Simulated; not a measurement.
# Tb2Mg2, PBE +U: a self-consistent calculation at fixed positions

Program: an electronic-structure code (development build), plane waves with its own PAW datasets. The cell matches entry 1522842 of the Crystallography Open Database, at 0.989 times its volume per atom.

## Input

Lengths are in Å, energies in eV and positions fractional. Keys for the starting density, mixing and convergence are left out.

```yaml
crystal:
  lattice:
    - [3.76398375, 0.0, 0.0]
    - [0.0, 3.76398375, 0.0]
    - [0.0, 0.0, 7.5279675]
  atoms:
    - { symbol: Tb, position: [0.5, 0.5, 0.25] }
    - { symbol: Tb, position: [0.5, 0.5, 0.75] }
    - { symbol: Mg, position: [0.0, 0.0, 0.0] }
    - { symbol: Mg, position: [0.0, 0.0, 0.5] }
kpoints:
  mp_grid: { grid: [5, 5, 3], shift: [0.5, 0.5, 0.5] }
magnetization:
  spin_polarized: true
scf:
  occupations: { method: fermi_dirac }
hamiltonian:
  pseudopotentials: { kind: paw }
  xc: pbe
  hubbard:
    projectors: all-electron-ortho-atomic
    sites: [{ species: Tb, l: f, u_eff: 5.08 }]
basis:
  ecutwfc: 420
```

## Result

- Free energy: -23734.8463 eV per cell, -5933.7116 eV per atom (its zero depends on the PAW datasets)
- Energy extrapolated to zero smearing: -23734.7938 eV per cell
- Valence electrons: 58
- k-points at the start of the run: 38 (the crystal's symmetry wasn't imposed)
- Spin: collinear
- Total spin moment of the cell: about 13.4 μB

Electrons near each atom are the smooth valence density's integral over a sphere (radii in Å: Tb 1.40, Mg 1.40). The spheres may overlap, only waves up to 11 Å⁻¹ are summed, and the values aren't ionic charges. The spin moments are the program's own, from other spheres that don't overlap.

| Atom | Electrons | Spin moment, μB |
|---|---|---|
| Tb 1 | 16.69 | 6.30 |
| Tb 2 | 16.69 | 6.30 |
| Mg 3 | 8.99 | 0.04 |
| Mg 4 | 8.99 | 0.04 |

Long-wave Fourier components of the smooth valence density, as its integral over the cell times exp(-iG·r), in electrons:

| h k l | d, Å | Re | Im |
|---|---|---|---|
| 0 0 2 | 3.764 | -11.0 | 0.00 |
| 0 1 0 | 3.764 | -11.0 | 0.00 |
| 1 0 0 | 3.764 | -11.0 | 0.00 |
| 0 1 2 | 2.662 | 34.0 | 0.00 |
| 0 1 -2 | 2.662 | 34.0 | 0.00 |
| 1 0 2 | 2.662 | 34.0 | 0.00 |
| 1 0 -2 | 2.662 | 34.0 | 0.00 |
| 1 1 0 | 2.662 | 34.0 | 0.00 |
| 1 -1 0 | 2.662 | 34.0 | 0.00 |
| 1 1 2 | 2.173 | -4.95 | 0.00 |
| 1 1 -2 | 2.173 | -4.95 | 0.00 |
| 1 -1 2 | 2.173 | -4.95 | 0.00 |
| 1 -1 -2 | 2.173 | -4.95 | 0.00 |
| 0 0 4 | 1.882 | 25.1 | 0.00 |

This state isn't known to be the ground state. An open f shell has many self-consistent states, and a run often ends in a higher one.
